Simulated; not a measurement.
# S2LaCs, a composed functional: a self-consistent calculation at fixed positions

Program: an electronic-structure code (development build), plane waves with its own PAW datasets. The cell is a known structure type with other elements put in, then strained and with its atoms displaced. It was generated, and needn't be a real material.

## Input

Lengths are in Å, energies in eV and positions fractional. Keys for the starting density, mixing and convergence are left out.

```yaml
crystal:
  lattice:
    - [4.373935, 0.016343, -0.024564]
    - [-2.172814, 3.836338, -0.008699]
    - [-2.224348, 1.23181, 7.293322]
  atoms:
    - { symbol: S, position: [0.195389, 0.727455, 0.739145] }
    - { symbol: S, position: [0.854019, 0.293274, 0.294803] }
    - { symbol: La, position: [0.479296, 0.499548, 0.515423] }
    - { symbol: Cs, position: [0.051764, 0.891397, 0.032365] }
kpoints:
  mp_grid: { grid: [5, 5, 3], shift: [0.5, 0.0, 0.0] }
magnetization:
  spin_polarized: false
scf:
  occupations: { method: gaussian, width: 0.1076 }
  lower_state_search: "off"
hamiltonian:
  pseudopotentials: { kind: paw }
  xc: { exchange: pbe, correlation: pbe }
basis:
  ecutwfc: 420
```

## Result

- Free energy: -13730.9449 eV per cell, -3432.7362 eV per atom (its zero depends on the PAW datasets)
- Energy extrapolated to zero smearing: -13730.9449 eV per cell
- Valence electrons: 32
- k-points at the start of the run: 38
- Spin: not polarised

Electrons near each atom are the smooth valence density's integral over a sphere (radii in Å: S 1.32, La 1.40, Cs 1.40). The spheres may overlap, only waves up to 11 Å⁻¹ are summed, and the values aren't ionic charges.

| Atom | Electrons |
|---|---|
| S 1 | 5.34 |
| S 2 | 5.43 |
| La 3 | 8.15 |
| Cs 4 | 6.80 |

Long-wave Fourier components of the smooth valence density, as its integral over the cell times exp(-iG·r), in electrons:

| h k l | d, Å | Re | Im |
|---|---|---|---|
| 0 0 1 | 7.287 | -3.59 | -0.38 |
| 0 1 0 | 3.793 | -3.63 | 2.84 |
| 1 0 0 | 3.747 | 2.34 | -2.68 |
| 1 -1 -1 | 3.737 | -3.11 | -4.35 |
| 0 0 2 | 3.644 | 2.50 | -1.25 |
| 1 0 -1 | 3.618 | 2.44 | 1.04 |
| 0 1 1 | 3.614 | 2.41 | 2.53 |
| 1 -1 0 | 3.576 | 0.64 | -2.15 |
| 0 1 -1 | 3.161 | 12.5 | 3.22 |
| 1 -1 -2 | 3.121 | 12.6 | 0.23 |
| 1 0 1 | 3.105 | 11.2 | -2.67 |
| 1 0 -2 | 2.896 | -1.55 | -1.06 |
| 0 1 2 | 2.871 | 1.53 | 0.70 |
| 1 -1 1 | 2.858 | -0.53 | -3.09 |

This state isn't known to be the ground state.
